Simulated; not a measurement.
# SmCH3Cl, r2SCAN: a self-consistent calculation at fixed positions

Program: an electronic-structure code (development build), plane waves with its own PAW datasets. The system is an isolated atom, molecule or cluster in a periodic box.

## Input

Lengths are in Å, energies in eV and positions fractional. Keys for the starting density, mixing and convergence are left out.

```yaml
crystal:
  lattice:
    - [13.736364, 0.0, 0.0]
    - [0.0, 13.736364, 0.0]
    - [0.0, 0.0, 13.736364]
  atoms:
    - { symbol: Sm, position: [0.5, 0.5, 0.5] }
    - { symbol: C, position: [0.653051218, 0.5, 0.606176301] }
    - { symbol: H, position: [0.631870231, 0.5, 0.682648607] }
    - { symbol: H, position: [0.695915055, 0.435129305, 0.590329151] }
    - { symbol: H, position: [0.695915055, 0.564870695, 0.590329151] }
    - { symbol: Cl, position: [0.31746348, 0.5, 0.626631155] }
kpoints:
  mp_grid: { grid: [1, 1, 1], shift: [0.0, 0.0, 0.0] }
magnetization:
  spin_polarized: false
scf:
  occupations: { method: fermi_dirac }
  lower_state_search: standard
hamiltonian:
  pseudopotentials: { kind: paw }
  xc: r2scan
basis:
  ecutwfc: 500
```

## Result

- Free energy: -9637.2730 eV per cell, -1606.2122 eV per atom (its zero depends on the PAW datasets)
- Energy extrapolated to zero smearing: -9637.2452 eV per cell
- Valence electrons: 30
- k-points at the start of the run: 1
- Spin: not polarised

Electrons near each atom are the smooth valence density's integral over a sphere (radii in Å: Sm 1.40, C 1.06, H 0.66, Cl 1.28). The spheres may overlap, only waves up to 11 Å⁻¹ are summed, and the values aren't ionic charges.

| Atom | Electrons |
|---|---|
| Sm 1 | 13.69 |
| C 2 | 4.38 |
| H 3 | 0.87 |
| H 4 | 0.87 |
| H 5 | 0.87 |
| Cl 6 | 6.15 |

Long-wave Fourier components of the smooth valence density, as its integral over the cell times exp(-iG·r), in electrons:

| h k l | d, Å | Re | Im |
|---|---|---|---|
| 0 0 1 | 13.736 | -25.1 | 9.81 |
| 0 1 0 | 13.736 | -29.0 | 0.00 |
| 1 0 0 | 13.736 | -21.3 | -0.68 |
| 0 1 1 | 9.713 | 24.3 | -9.40 |
| 0 1 -1 | 9.713 | 24.3 | 9.40 |
| 1 0 1 | 9.713 | 19.7 | -4.45 |
| 1 0 -1 | 9.713 | 18.0 | 4.59 |
| 1 1 0 | 9.713 | 20.7 | 0.71 |
| 1 -1 0 | 9.713 | 20.7 | 0.71 |
| 1 1 1 | 7.931 | -19.2 | 4.23 |
| 1 1 -1 | 7.931 | -17.5 | -4.46 |
| 1 -1 1 | 7.931 | -19.2 | 4.23 |
| 1 -1 -1 | 7.931 | -17.5 | -4.46 |
| 0 0 2 | 6.868 | 14.4 | -12.7 |

This state isn't known to be the ground state.
